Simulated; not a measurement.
# Ca4Si4Zn4, r2SCAN: a self-consistent calculation at fixed positions

Program: an electronic-structure code (development build), plane waves with its own PAW datasets. The cell is a known structure type with other elements put in, at an estimated volume. It was generated, and needn't be a real material.

## Input

Lengths are in Å, energies in eV and positions fractional. Keys for the starting density, mixing and convergence are left out.

```yaml
crystal:
  lattice:
    - [7.394847, 0.0, 0.0]
    - [0.0, 4.379611, 0.0]
    - [0.0, 0.0, 8.225521]
  atoms:
    - { symbol: Ca, position: [0.01945, 0.25, 0.68077] }
    - { symbol: Ca, position: [0.48055, 0.75, 0.18077] }
    - { symbol: Ca, position: [0.51945, 0.25, 0.81923] }
    - { symbol: Ca, position: [0.98055, 0.75, 0.31923] }
    - { symbol: Si, position: [0.27073, 0.25, 0.38565] }
    - { symbol: Si, position: [0.22927, 0.75, 0.88565] }
    - { symbol: Si, position: [0.77073, 0.25, 0.11435] }
    - { symbol: Si, position: [0.72927, 0.75, 0.61435] }
    - { symbol: Zn, position: [0.14423, 0.25, 0.06378] }
    - { symbol: Zn, position: [0.35577, 0.75, 0.56378] }
    - { symbol: Zn, position: [0.64423, 0.25, 0.43622] }
    - { symbol: Zn, position: [0.85577, 0.75, 0.93622] }
kpoints:
  mp_grid: { grid: [3, 4, 3], shift: [0.5, 0.5, 0.5] }
magnetization:
  spin_polarized: false
scf:
  occupations: { method: fermi_dirac }
  lower_state_search: "off"
hamiltonian:
  pseudopotentials: { kind: paw }
  xc: r2scan
basis:
  ecutwfc: 500
```

## Result

- Free energy: -23150.5857 eV per cell, -1929.2155 eV per atom (its zero depends on the PAW datasets)
- Energy extrapolated to zero smearing: -23150.5565 eV per cell
- Valence electrons: 104
- k-points at the start of the run: 8
- Spin: not polarised

Electrons near each atom are the smooth valence density's integral over a sphere (radii in Å: Ca 1.40, Si 1.40, Zn 1.40). The spheres may overlap, only waves up to 11 Å⁻¹ are summed, and the values aren't ionic charges.

| Atom | Electrons |
|---|---|
| Ca 1 | 8.41 |
| Ca 2 | 8.41 |
| Ca 3 | 8.41 |
| Ca 4 | 8.41 |
| Si 5 | 3.17 |
| Si 6 | 3.17 |
| Si 7 | 3.17 |
| Si 8 | 3.17 |
| Zn 9 | 11.13 |
| Zn 10 | 11.13 |
| Zn 11 | 11.13 |
| Zn 12 | 11.13 |

Long-wave Fourier components of the smooth valence density, as the integral over the cell of the density times exp(-iG·r), in electrons:

| h k l | d, Å | Re | Im |
|---|---|---|---|
| 1 0 1 | 5.499 | 11.7 | 0.00 |
| 1 0 -1 | 5.499 | 11.7 | 0.00 |
| 0 0 2 | 4.113 | 10.4 | 0.00 |
| 0 1 1 | 3.866 | 4.25 | 0.00 |
| 0 1 -1 | 3.866 | -4.25 | 0.00 |
| 2 0 0 | 3.697 | 9.39 | 0.00 |
| 1 0 2 | 3.594 | -16.5 | 0.00 |
| 1 0 -2 | 3.594 | 16.5 | 0.00 |
| 1 1 1 | 3.426 | -20.4 | 0.00 |
| 1 1 -1 | 3.426 | -20.4 | 0.00 |
| 1 -1 1 | 3.426 | 20.4 | 0.00 |
| 1 -1 -1 | 3.426 | 20.4 | 0.00 |
| 2 0 1 | 3.372 | -7.13 | 0.00 |
| 2 0 -1 | 3.372 | 7.13 | 0.00 |

This state isn't known to be the ground state.
